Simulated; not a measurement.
# Yb2C2N6H6, a composed functional: a self-consistent calculation at fixed positions

Program: an electronic-structure code (development build), plane waves with its own PAW datasets. The cell matches entry 4347866 of the Crystallography Open Database, at 1.014 times its volume per atom.

## Input

Lengths are in Å, energies in eV and positions fractional. Keys for the starting density, mixing and convergence are left out.

```yaml
crystal:
  lattice:
    - [2.641553, 4.57531, 0.0]
    - [-2.641563, 4.57531, 0.0]
    - [0.0, 0.0, 6.700206]
  atoms:
    - { symbol: Yb, position: [0.0, 0.0, 0.0] }
    - { symbol: Yb, position: [0.0, 0.0, 0.5] }
    - { symbol: C, position: [0.33333, 0.33334, 0.25] }
    - { symbol: C, position: [0.66667, 0.66666, 0.75] }
    - { symbol: "N", position: [0.3174, 0.0806, 0.25] }
    - { symbol: "N", position: [0.9194, 0.398, 0.75] }
    - { symbol: "N", position: [0.602, 0.3174, 0.25] }
    - { symbol: "N", position: [0.6826, 0.9194, 0.75] }
    - { symbol: "N", position: [0.0806, 0.602, 0.25] }
    - { symbol: "N", position: [0.398, 0.6826, 0.75] }
    - { symbol: H, position: [0.5294, 0.9097, 0.25] }
    - { symbol: H, position: [0.0903, 0.4391, 0.75] }
    - { symbol: H, position: [0.5609, 0.5294, 0.25] }
    - { symbol: H, position: [0.4706, 0.0903, 0.75] }
    - { symbol: H, position: [0.9097, 0.5609, 0.25] }
    - { symbol: H, position: [0.4391, 0.4706, 0.75] }
kpoints:
  mp_grid: { grid: [4, 4, 3], shift: [0.0, 0.0, 0.0] }
magnetization:
  spin_polarized: false
scf:
  occupations: { method: fermi_dirac }
  lower_state_search: "off"
hamiltonian:
  pseudopotentials: { kind: paw }
  xc: { exchange: { slater: 0.61, pbe: 0.39 }, correlation: pbesol }
basis:
  ecutwfc: 420
```

## Result

- Free energy: -30070.3765 eV per cell, -1879.3985 eV per atom (its zero depends on the PAW datasets)
- Energy extrapolated to zero smearing: -30070.3157 eV per cell
- Valence electrons: 92
- k-points at the start of the run: 8
- Spin: not polarised

Electrons near each atom are the smooth valence density's integral over a sphere (radii in Å: Yb 1.40, C 1.06, N 1.02, H 0.66). The spheres may overlap, only waves up to 11 Å⁻¹ are summed, and the values aren't ionic charges.

| Atom | Electrons |
|---|---|
| Yb 1 | 22.08 |
| Yb 2 | 22.08 |
| C 3 | 5.02 |
| C 4 | 5.02 |
| N 5 | 5.32 |
| N 6 | 5.32 |
| N 7 | 5.32 |
| N 8 | 5.32 |
| N 9 | 5.32 |
| N 10 | 5.32 |
| H 11 | 0.94 |
| H 12 | 0.94 |
| H 13 | 0.94 |
| H 14 | 0.94 |
| H 15 | 0.94 |
| H 16 | 0.94 |

Long-wave Fourier components of the smooth valence density, as its integral over the cell times exp(-iG·r), in electrons:

| h k l | d, Å | Re | Im |
|---|---|---|---|
| 1 0 0 | 4.575 | 32.5 | 0.00 |
| 0 1 0 | 4.575 | 32.5 | 0.00 |
| 1 1 0 | 4.575 | 32.5 | 0.00 |
| 1 0 1 | 3.778 | -9.50 | 0.00 |
| 1 0 -1 | 3.778 | 9.50 | 0.00 |
| 0 1 1 | 3.778 | -9.50 | 0.00 |
| 0 1 -1 | 3.778 | 9.50 | 0.00 |
| 1 1 1 | 3.778 | 9.50 | 0.00 |
| 1 1 -1 | 3.778 | -9.50 | 0.00 |
| 0 0 2 | 3.350 | 4.43 | 0.00 |
| 0 1 2 | 2.703 | 35.8 | 0.00 |
| 0 1 -2 | 2.703 | 35.8 | 0.00 |
| 1 0 2 | 2.703 | 35.8 | 0.00 |
| 1 0 -2 | 2.703 | 35.8 | 0.00 |

This state isn't known to be the ground state.
